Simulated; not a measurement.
# Rh2F6, PBE with spin-orbit coupling: a self-consistent calculation at fixed positions

Program: an electronic-structure code (development build), plane waves with its own PAW datasets. The cell is a known structure type with other elements put in, at an estimated volume. It was generated, and needn't be a real material.

## Input

Lengths are in Å, energies in eV and positions fractional. Keys for the starting density, mixing and convergence are left out.

```yaml
crystal:
  lattice:
    - [0.0, -2.788267, 4.094632]
    - [2.274763, -1.612404, -4.094632]
    - [3.119301, 1.612404, 4.094632]
  atoms:
    - { symbol: Rh, position: [0.0, 0.0, 0.0], spin: 1, spin_axis: [0.57828, 0.29892, 0.7591] }
    - { symbol: Rh, position: [0.5, 0.5, 0.5], spin: 1, spin_axis: [0.57828, 0.29892, 0.7591] }
    - { symbol: F, position: [0.4, 0.9, 0.75] }
    - { symbol: F, position: [0.1, 0.25, 0.75] }
    - { symbol: F, position: [0.75, 0.6, 0.75] }
    - { symbol: F, position: [0.6, 0.1, 0.25] }
    - { symbol: F, position: [0.9, 0.75, 0.25] }
    - { symbol: F, position: [0.25, 0.4, 0.25] }
kpoints:
  mp_grid: { grid: [5, 5, 4], shift: [0.5, 0.5, 0.5] }
magnetization:
  noncollinear: true
  spin_orbit: true
scf:
  occupations: { method: fermi_dirac, width: 0.0205 }
hamiltonian:
  pseudopotentials: { kind: paw_fr }
  xc: pbe
basis:
  ecutwfc: 420
```

## Result

- Free energy: -17655.1502 eV per cell, -2206.8938 eV per atom (its zero depends on the PAW datasets)
- Energy extrapolated to zero smearing: -17655.1502 eV per cell
- Valence electrons: 76
- k-points at the start of the run: 30
- Spin: spinor wavefunctions, with every site's spin moment under 0.01 μB

Electrons near each atom are the smooth valence density's integral over a sphere (radii in Å: Rh 1.40, F 0.96). The spheres may overlap, only waves up to 11 Å⁻¹ are summed, and the values aren't ionic charges.

| Atom | Electrons |
|---|---|
| Rh 1 | 16.61 |
| Rh 2 | 16.61 |
| F 3 | 6.72 |
| F 4 | 6.72 |
| F 5 | 6.72 |
| F 6 | 6.72 |
| F 7 | 6.72 |
| F 8 | 6.72 |

Long-wave Fourier components of the smooth valence density, as its integral over the cell times exp(-iG·r), in electrons:

| h k l | d, Å | Re | Im |
|---|---|---|---|
| 1 -1 0 | 3.637 | 25.9 | 0.00 |
| 1 0 1 | 3.637 | 25.9 | 0.00 |
| 0 1 -1 | 3.637 | 25.9 | 0.00 |
| 1 0 -1 | 2.679 | 17.3 | 0.00 |
| 0 1 1 | 2.679 | 17.3 | 0.00 |
| 1 -1 2 | 2.679 | 17.3 | 0.00 |
| 1 1 0 | 2.477 | 3.42 | 0.00 |
| 2 -1 1 | 2.477 | 3.42 | 0.00 |
| 1 -2 1 | 2.477 | 3.42 | 0.00 |
| 0 0 2 | 2.287 | -10.8 | 0.00 |
| 1 1 1 | 2.178 | 22.1 | 0.00 |
| 1 1 -1 | 2.178 | -22.1 | 0.00 |
| 1 -2 0 | 2.178 | -22.1 | 0.00 |
| 2 -1 0 | 2.178 | 22.1 | 0.00 |

This state isn't known to be the ground state.
